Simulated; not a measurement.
# S2Ir3Cs, PBEsol: a self-consistent calculation at fixed positions

Program: an electronic-structure code (development build), plane waves with its own PAW datasets. The cell is a known structure type with other elements put in, at an estimated volume. It was generated, and needn't be a real material.

## Input

Lengths are in Å, energies in eV and positions fractional. Keys for the starting density, mixing and convergence are left out.

```yaml
crystal:
  lattice:
    - [6.06454138, 0.0, 0.0]
    - [-3.03227069, 5.25204723, 0.0]
    - [0.0, 0.0, 4.97543134]
  atoms:
    - { symbol: S, position: [0.6667, 0.3333, 0.293] }
    - { symbol: S, position: [0.3333, 0.6667, 0.707] }
    - { symbol: Ir, position: [0.5, 0.0, 0.0], spin: 1, spin_axis: [1.0, 0.0, 0.0] }
    - { symbol: Ir, position: [0.0, 0.5, 0.0], spin: 1, spin_axis: [-0.5, 0.86602, 0.0] }
    - { symbol: Ir, position: [0.5, 0.5, 0.0], spin: 1, spin_axis: [-0.49999, -0.86603, 0.0] }
    - { symbol: Cs, position: [0.0, 0.0, 0.5] }
kpoints:
  mp_grid: { grid: [4, 4, 4], shift: [0.0, 0.0, 0.0] }
magnetization:
  noncollinear: true
  spin_orbit: false
scf:
  occupations: { method: fermi_dirac, width: 0.0234 }
hamiltonian:
  pseudopotentials: { kind: paw }
  xc: pbesol
basis:
  ecutwfc: 420
```

## Result

- Free energy: -42750.0318 eV per cell, -7125.0053 eV per atom (its zero depends on the PAW datasets)
- Energy extrapolated to zero smearing: -42750.0261 eV per cell
- Valence electrons: 72
- k-points at the start of the run: 36
- Spin: spinor wavefunctions
- Total spin moment of the cell: about (-0.6, -0.9, 0.0) μB

Electrons near each atom are the smooth valence density's integral over a sphere (radii in Å: S 1.32, Ir 1.40, Cs 1.40). The spheres may overlap, only waves up to 11 Å⁻¹ are summed, and the values aren't ionic charges. The spin moments are the program's own, under a smooth weight round each atom that overlaps its neighbours', so an atom can show some of a neighbour's spin and they needn't add up to the total.

| Atom | Electrons | Spin moment (x, y, z), μB |
|---|---|---|
| S 1 | 5.65 | -0.01, -0.02, 0.00 |
| S 2 | 5.65 | -0.01, -0.02, 0.00 |
| Ir 3 | 15.83 | -0.14, -0.22, 0.00 |
| Ir 4 | 15.83 | -0.14, -0.22, 0.00 |
| Ir 5 | 15.83 | -0.14, -0.22, 0.00 |
| Cs 6 | 6.68 | 0.00, 0.00, 0.00 |

Long-wave Fourier components of the smooth valence density, as its integral over the cell times exp(-iG·r), in electrons:

| h k l | d, Å | Re | Im |
|---|---|---|---|
| 0 1 0 | 5.252 | -12.5 | 0.00 |
| 1 0 0 | 5.252 | -12.5 | 0.00 |
| 1 -1 0 | 5.252 | -12.5 | 0.00 |
| 0 0 1 | 4.975 | 33.2 | 0.00 |
| 0 1 1 | 3.612 | -20.2 | 0.00 |
| 0 1 -1 | 3.612 | -9.24 | 0.00 |
| 1 0 1 | 3.612 | -9.24 | 0.00 |
| 1 0 -1 | 3.612 | -20.2 | 0.00 |
| 1 -1 1 | 3.612 | -20.1 | 0.00 |
| 1 -1 -1 | 3.612 | -9.25 | 0.00 |
| 1 1 0 | 3.032 | -1.93 | 0.00 |
| 1 -2 0 | 3.032 | -1.93 | 0.00 |
| 2 -1 0 | 3.032 | -1.93 | 0.00 |
| 0 2 0 | 2.626 | 25.9 | 0.00 |

This state isn't known to be the ground state.
